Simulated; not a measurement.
# ScAu2, PBEsol: a self-consistent calculation at fixed positions

Program: an electronic-structure code (development build), plane waves with its own PAW datasets. The cell is a crystal's, with a point defect. It was generated, and needn't be a real material.

## Input

Lengths are in Å, energies in eV and positions fractional. Keys for the starting density, mixing and convergence are left out.

```yaml
crystal:
  lattice:
    - [3.358598, -0.093579, -3.30094]
    - [-0.020234, 3.456869, 0.073344]
    - [3.397435, 0.05311, 3.339777]
  atoms:
    - { symbol: Sc, position: [0.503066, 0.491025, 0.031637] }
    - { symbol: Au, position: [0.984852, 0.998061, 0.015884] }
    - { symbol: Au, position: [0.50732, 0.984135, 0.514276] }
kpoints:
  mp_grid: { grid: [4, 5, 4], shift: [0.5, 0.0, 0.0] }
magnetization:
  spin_polarized: false
scf:
  occupations: { method: fermi_dirac, width: 0.0388 }
  lower_state_search: "off"
hamiltonian:
  pseudopotentials: { kind: paw }
  xc: pbesol
basis:
  ecutwfc: 420
```

## Result

- Free energy: -28125.8762 eV per cell, -9375.2921 eV per atom (its zero depends on the PAW datasets)
- Energy extrapolated to zero smearing: -28125.8710 eV per cell
- Valence electrons: 49
- k-points at the start of the run: 40
- Spin: not polarised

Electrons near each atom are the smooth valence density's integral over a sphere (radii in Å: Sc 1.40, Au 1.40). The spheres may overlap, only waves up to 11 Å⁻¹ are summed, and the values aren't ionic charges.

| Atom | Electrons |
|---|---|
| Sc 1 | 9.40 |
| Au 2 | 17.74 |
| Au 3 | 17.73 |

Long-wave Fourier components of the smooth valence density, as its integral over the cell times exp(-iG·r), in electrons:

| h k l | d, Å | Re | Im |
|---|---|---|---|
| 0 0 1 | 4.763 | 8.12 | -1.82 |
| 1 0 0 | 4.706 | -8.31 | 2.35 |
| 0 1 0 | 3.454 | 19.3 | 1.08 |
| 1 0 1 | 3.378 | 18.9 | -0.26 |
| 1 0 -1 | 3.318 | 18.4 | 1.81 |
| 1 -1 0 | 2.838 | 5.94 | 2.09 |
| 0 1 1 | 2.827 | -5.85 | -0.26 |
| 0 1 -1 | 2.767 | -5.44 | -2.28 |
| 1 1 0 | 2.734 | 5.63 | 0.77 |
| 1 -1 -1 | 2.446 | 23.8 | 1.83 |
| 1 -1 1 | 2.430 | 23.4 | -3.72 |
| 1 1 1 | 2.400 | 23.4 | -1.07 |
| 0 0 2 | 2.381 | 22.6 | -5.40 |
| 2 0 0 | 2.353 | 22.8 | 0.70 |

This state isn't known to be the ground state.
